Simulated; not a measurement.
# Nb2I4Se4, PBE: a self-consistent calculation at fixed positions

Program: an electronic-structure code (development build), plane waves with its own PAW datasets. The cell is disordered. It was generated, and needn't be a real material.

## Input

Lengths are in Å, energies in eV and positions fractional. Keys for the starting density, mixing and convergence are left out.

```yaml
crystal:
  lattice:
    - [7.85482, 0.588125, 0.053362]
    - [-0.625504, 6.879348, -0.956752]
    - [0.137584, 0.001001, 6.213248]
  atoms:
    - { symbol: Nb, position: [0.722391, 0.112949, 0.105103] }
    - { symbol: Nb, position: [0.524439, 0.961238, 0.592236] }
    - { symbol: I, position: [0.072119, 0.720803, 0.56147] }
    - { symbol: I, position: [0.892245, 0.293074, 0.599089] }
    - { symbol: I, position: [0.468984, 0.495831, 0.328177] }
    - { symbol: I, position: [0.676386, 0.626206, 0.903203] }
    - { symbol: Se, position: [0.190705, 0.079325, 0.328452] }
    - { symbol: Se, position: [0.299002, 0.764598, 0.975428] }
    - { symbol: Se, position: [0.054491, 0.41811, 0.134697] }
    - { symbol: Se, position: [0.289746, 0.354754, 0.73957] }
kpoints:
  mp_grid: { grid: [3, 3, 3], shift: [0.5, 0.5, 0.0] }
magnetization:
  spin_polarized: false
scf:
  occupations: { method: fermi_dirac }
  lower_state_search: "off"
hamiltonian:
  pseudopotentials: { kind: paw }
  xc: pbe
basis:
  ecutwfc: 420
```

## Result

- Free energy: -61022.3457 eV per cell, -6102.2346 eV per atom (its zero depends on the PAW datasets)
- Energy extrapolated to zero smearing: -61022.0803 eV per cell
- Valence electrons: 158
- k-points at the start of the run: 14
- Spin: not polarised

Electrons near each atom are the smooth valence density's integral over a sphere (radii in Å: Nb 1.40, I 1.40, Se 1.40). The spheres may overlap, only waves up to 11 Å⁻¹ are summed, and the values aren't ionic charges.

| Atom | Electrons |
|---|---|
| Nb 1 | 10.74 |
| Nb 2 | 10.73 |
| I 3 | 14.95 |
| I 4 | 14.95 |
| I 5 | 14.96 |
| I 6 | 14.97 |
| Se 7 | 14.60 |
| Se 8 | 14.61 |
| Se 9 | 14.63 |
| Se 10 | 14.63 |

Long-wave Fourier components of the smooth valence density, as its integral over the cell times exp(-iG·r), in electrons:

| h k l | d, Å | Re | Im |
|---|---|---|---|
| 1 0 0 | 7.873 | 1.82 | -20.8 |
| 0 1 0 | 6.905 | -20.9 | -5.13 |
| 0 0 1 | 6.152 | -4.97 | 2.00 |
| 1 -1 0 | 5.225 | -8.91 | 15.1 |
| 1 1 0 | 5.159 | 2.27 | -12.3 |
| 0 1 -1 | 4.947 | 0.57 | 17.7 |
| 1 0 1 | 4.912 | -16.1 | 4.12 |
| 1 0 -1 | 4.786 | -3.28 | 10.0 |
| 0 1 1 | 4.307 | -19.3 | 6.36 |
| 1 -1 1 | 4.248 | -2.91 | 7.83 |
| 1 1 -1 | 4.132 | 4.62 | 4.24 |
| 2 0 0 | 3.937 | -6.42 | -11.5 |
| 1 1 1 | 3.796 | -6.78 | -18.1 |
| 1 -1 -1 | 3.761 | -2.56 | 18.1 |

This state isn't known to be the ground state.
